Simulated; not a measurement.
# BiRb2NaF6, Hartree-Fock: a self-consistent calculation at fixed positions

Program: an electronic-structure code (development build), plane waves with its own PAW datasets. The cell is strained, with displaced atoms. It was generated, and needn't be a real material.

## Input

Lengths are in Å, energies in eV and positions fractional. Keys for the starting density, mixing and convergence are left out.

```yaml
crystal:
  lattice:
    - [0.008533, 4.594751, 4.607551]
    - [4.599445, -0.009891, 4.625975]
    - [4.569467, 4.583196, 0.020088]
  atoms:
    - { symbol: Bi, position: [0.005799, 0.997711, 0.986519] }
    - { symbol: Rb, position: [0.253236, 0.239639, 0.267861] }
    - { symbol: Rb, position: [0.733988, 0.754534, 0.741493] }
    - { symbol: Na, position: [0.505863, 0.484516, 0.49185] }
    - { symbol: F, position: [0.762737, 0.230084, 0.248956] }
    - { symbol: F, position: [0.250853, 0.756037, 0.246222] }
    - { symbol: F, position: [0.238718, 0.765059, 0.757464] }
    - { symbol: F, position: [0.769076, 0.238975, 0.769807] }
    - { symbol: F, position: [0.235923, 0.254994, 0.750358] }
    - { symbol: F, position: [0.767365, 0.750245, 0.236338] }
kpoints:
  mp_grid: { grid: [2, 2, 2], shift: [0, 0, 0] }
magnetization:
  spin_polarized: false
scf:
  occupations: { method: fermi_dirac }
hamiltonian:
  pseudopotentials: { kind: paw }
  xc: hf
basis:
  ecutwfc: 420
```

## Result

The hybrid ran on the mesh above. Its free energy and density were then corrected to a 4×4×4 mesh, by adding the change that a PBE run showed between the two meshes.

- Free energy: -24999.0340 eV per cell, -2499.9034 eV per atom (its zero depends on the PAW datasets)
- Valence electrons: 84
- k-points at the start of the run: 8
- Spin: not polarised

Electrons near each atom are the smooth valence density's integral over a sphere (radii in Å: Bi 1.40, Rb 1.40, Na 1.40, F 0.96). The spheres may overlap, only waves up to 11 Å⁻¹ are summed, and the values aren't ionic charges.

| Atom | Electrons |
|---|---|
| Bi 1 | 12.58 |
| Rb 2 | 7.43 |
| Rb 3 | 7.43 |
| Na 4 | 8.28 |
| F 5 | 6.83 |
| F 6 | 6.82 |
| F 7 | 6.84 |
| F 8 | 6.85 |
| F 9 | 6.83 |
| F 10 | 6.82 |

Long-wave Fourier components of the smooth valence density, as its integral over the cell times exp(-iG·r), in electrons:

| h k l | d, Å | Re | Im |
|---|---|---|---|
| 0 1 0 | 5.327 | 6.18 | -0.51 |
| 1 1 1 | 5.311 | 7.22 | -0.37 |
| 1 0 0 | 5.298 | 5.83 | -0.27 |
| 0 0 1 | 5.280 | 4.32 | 0.42 |
| 1 1 0 | 4.607 | 19.1 | -0.63 |
| 1 0 1 | 4.594 | 19.4 | 2.01 |
| 0 1 1 | 4.580 | 19.1 | 2.23 |
| 1 2 1 | 3.262 | 12.7 | 1.49 |
| 2 1 1 | 3.253 | 13.0 | 2.97 |
| 0 1 -1 | 3.252 | 12.7 | 0.53 |
| 1 -1 0 | 3.251 | 12.9 | 0.05 |
| 1 1 2 | 3.236 | 12.7 | 5.03 |
| 1 0 -1 | 3.234 | 12.7 | -0.70 |
| 1 2 0 | 2.783 | 1.99 | -1.03 |

This state isn't known to be the ground state.
